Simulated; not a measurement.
# CaAl2Ge2, r2SCAN: a self-consistent calculation at fixed positions

Program: an electronic-structure code (development build), plane waves with its own PAW datasets. The cell is a known structure type with other elements put in, then strained and with its atoms displaced. It was generated, and needn't be a real material.

## Input

Lengths are in Å, energies in eV and positions fractional. Keys for the starting density, mixing and convergence are left out.

```yaml
crystal:
  lattice:
    - [2.062299, 3.592724, 0.002655]
    - [-2.088865, 3.608062, 0.010115]
    - [-0.012906, 0.012756, 7.232422]
  atoms:
    - { symbol: Ca, position: [0.995036, 0.998525, 0.000362] }
    - { symbol: Al, position: [0.346743, 0.331702, 0.635261] }
    - { symbol: Al, position: [0.66511, 0.666492, 0.368814] }
    - { symbol: Ge, position: [0.319984, 0.344352, 0.268247] }
    - { symbol: Ge, position: [0.677071, 0.670711, 0.723602] }
kpoints:
  mp_grid: { grid: [5, 5, 3], shift: [0.0, 0.5, 0.0] }
magnetization:
  spin_polarized: false
scf:
  occupations: { method: gaussian, width: 0.2193 }
  lower_state_search: "off"
hamiltonian:
  pseudopotentials: { kind: paw }
  xc: r2scan
basis:
  ecutwfc: 500
```

## Result

- Free energy: -11510.6519 eV per cell, -2302.1304 eV per atom (its zero depends on the PAW datasets)
- Energy extrapolated to zero smearing: -11510.6481 eV per cell
- Valence electrons: 44
- k-points at the start of the run: 38
- Spin: not polarised

Electrons near each atom are the smooth valence density's integral over a sphere (radii in Å: Ca 1.40, Al 1.40, Ge 1.40). The spheres may overlap, only waves up to 11 Å⁻¹ are summed, and the values aren't ionic charges.

| Atom | Electrons |
|---|---|
| Ca 1 | 8.45 |
| Al 2 | 2.17 |
| Al 3 | 2.18 |
| Ge 4 | 13.25 |
| Ge 5 | 13.29 |

Long-wave Fourier components of the smooth valence density, as its integral over the cell times exp(-iG·r), in electrons:

| h k l | d, Å | Re | Im |
|---|---|---|---|
| 0 0 1 | 7.232 | 2.08 | -0.09 |
| 0 0 2 | 3.616 | -14.5 | -1.08 |
| 0 1 0 | 3.608 | -5.69 | 0.59 |
| 1 1 0 | 3.600 | -6.19 | 0.73 |
| 1 0 0 | 3.585 | -3.93 | 0.15 |
| 0 1 1 | 3.235 | -8.60 | 0.37 |
| 1 1 1 | 3.228 | 23.9 | 0.02 |
| 0 1 -1 | 3.222 | 24.2 | -1.31 |
| 1 1 -1 | 3.219 | -8.19 | 1.22 |
| 1 0 -1 | 3.214 | 24.9 | -0.11 |
| 1 0 1 | 3.210 | -9.77 | -0.48 |
| 0 1 2 | 2.560 | 17.5 | 0.07 |
| 1 1 2 | 2.556 | 10.3 | 0.23 |
| 0 1 -2 | 2.548 | 9.66 | -0.38 |

This state isn't known to be the ground state.
